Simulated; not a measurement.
# Ir4Sr4Sn4, a composed functional +U: a self-consistent calculation at fixed positions

Program: an electronic-structure code (development build), plane waves with its own PAW datasets. The cell is a known structure type with other elements put in, at an estimated volume. It was generated, and needn't be a real material.

## Input

Lengths are in Å, energies in eV and positions fractional. Keys for the starting density, mixing and convergence are left out.

```yaml
crystal:
  lattice:
    - [4.423971, 0.0, 0.0]
    - [-2.211985, 3.831273, 0.0]
    - [0.0, 0.0, 18.139057]
  atoms:
    - { symbol: Ir, position: [0.3333, 0.6667, 0.1617] }
    - { symbol: Ir, position: [0.6666, 0.3333, 0.6617] }
    - { symbol: Ir, position: [0.3333, 0.6667, 0.3383] }
    - { symbol: Ir, position: [0.6667, 0.3334, 0.8383] }
    - { symbol: Sr, position: [0.0, 0.0, 0.0] }
    - { symbol: Sr, position: [0.0, 0.0, 0.5] }
    - { symbol: Sn, position: [0.3333, 0.6667, 0.6162] }
    - { symbol: Sn, position: [0.6666, 0.3333, 0.1162] }
    - { symbol: Sn, position: [0.3333, 0.6667, 0.8838] }
    - { symbol: Sn, position: [0.6667, 0.3334, 0.3838] }
    - { symbol: Sr, position: [0.0, 0.0, 0.25] }
    - { symbol: Sr, position: [0.0, 0.0, 0.75] }
kpoints:
  mp_grid: { grid: [5, 5, 1], shift: [0.0, 0.0, 0.5] }
magnetization:
  spin_polarized: false
scf:
  occupations: { method: fermi_dirac }
  lower_state_search: "off"
hamiltonian:
  pseudopotentials: { kind: paw }
  xc: { exchange: { rpw86: 0.29, b88: 0.71 }, correlation: pbe }
  hubbard:
    projectors: all-electron-ortho-atomic
    sites: [{ species: Ir, l: d, u_eff: 2.66 }]
basis:
  ecutwfc: 420
```

## Result

- Free energy: -86408.2119 eV per cell, -7200.6843 eV per atom (its zero depends on the PAW datasets)
- Energy extrapolated to zero smearing: -86408.0493 eV per cell
- Valence electrons: 164
- k-points at the start of the run: 9
- Spin: not polarised

Electrons near each atom are the smooth valence density's integral over a sphere (radii in Å: Ir 1.40, Sr 1.40, Sn 1.40). The spheres may overlap, only waves up to 11 Å⁻¹ are summed, and the values aren't ionic charges.

| Atom | Electrons |
|---|---|
| Ir 1 | 16.01 |
| Ir 2 | 16.01 |
| Ir 3 | 16.01 |
| Ir 4 | 16.01 |
| Sr 5 | 8.05 |
| Sr 6 | 8.05 |
| Sn 7 | 12.38 |
| Sn 8 | 12.38 |
| Sn 9 | 12.38 |
| Sn 10 | 12.38 |
| Sr 11 | 8.20 |
| Sr 12 | 8.20 |

Eigenvalues of the Hubbard occupation matrices (for one spin):

- Ir 1 5d: 0.84 0.84 0.84 0.89 0.89
- Ir 2 5d: 0.84 0.84 0.84 0.89 0.89
- Ir 3 5d: 0.84 0.84 0.84 0.89 0.89
- Ir 4 5d: 0.84 0.84 0.84 0.89 0.89

Long-wave Fourier components of the smooth valence density, as its integral over the cell times exp(-iG·r), in electrons:

| h k l | d, Å | Re | Im |
|---|---|---|---|
| 0 0 2 | 9.069 | -22.9 | 0.00 |
| 0 0 4 | 4.535 | -47.2 | 0.00 |
| 1 0 0 | 3.831 | -20.4 | -0.01 |
| 0 1 0 | 3.831 | -20.4 | 0.01 |
| 1 -1 0 | 3.831 | -20.4 | -0.01 |
| 1 0 1 | 3.749 | -13.3 | 0.00 |
| 1 0 -1 | 3.749 | 13.3 | 0.00 |
| 0 1 1 | 3.749 | 13.3 | 0.00 |
| 0 1 -1 | 3.749 | -13.3 | 0.00 |
| 1 -1 1 | 3.749 | 13.3 | 0.00 |
| 1 -1 -1 | 3.749 | -13.3 | 0.00 |
| 1 0 2 | 3.529 | 8.00 | 0.01 |
| 1 0 -2 | 3.529 | 8.01 | -0.01 |
| 0 1 2 | 3.529 | 8.00 | -0.01 |

This state isn't known to be the ground state.
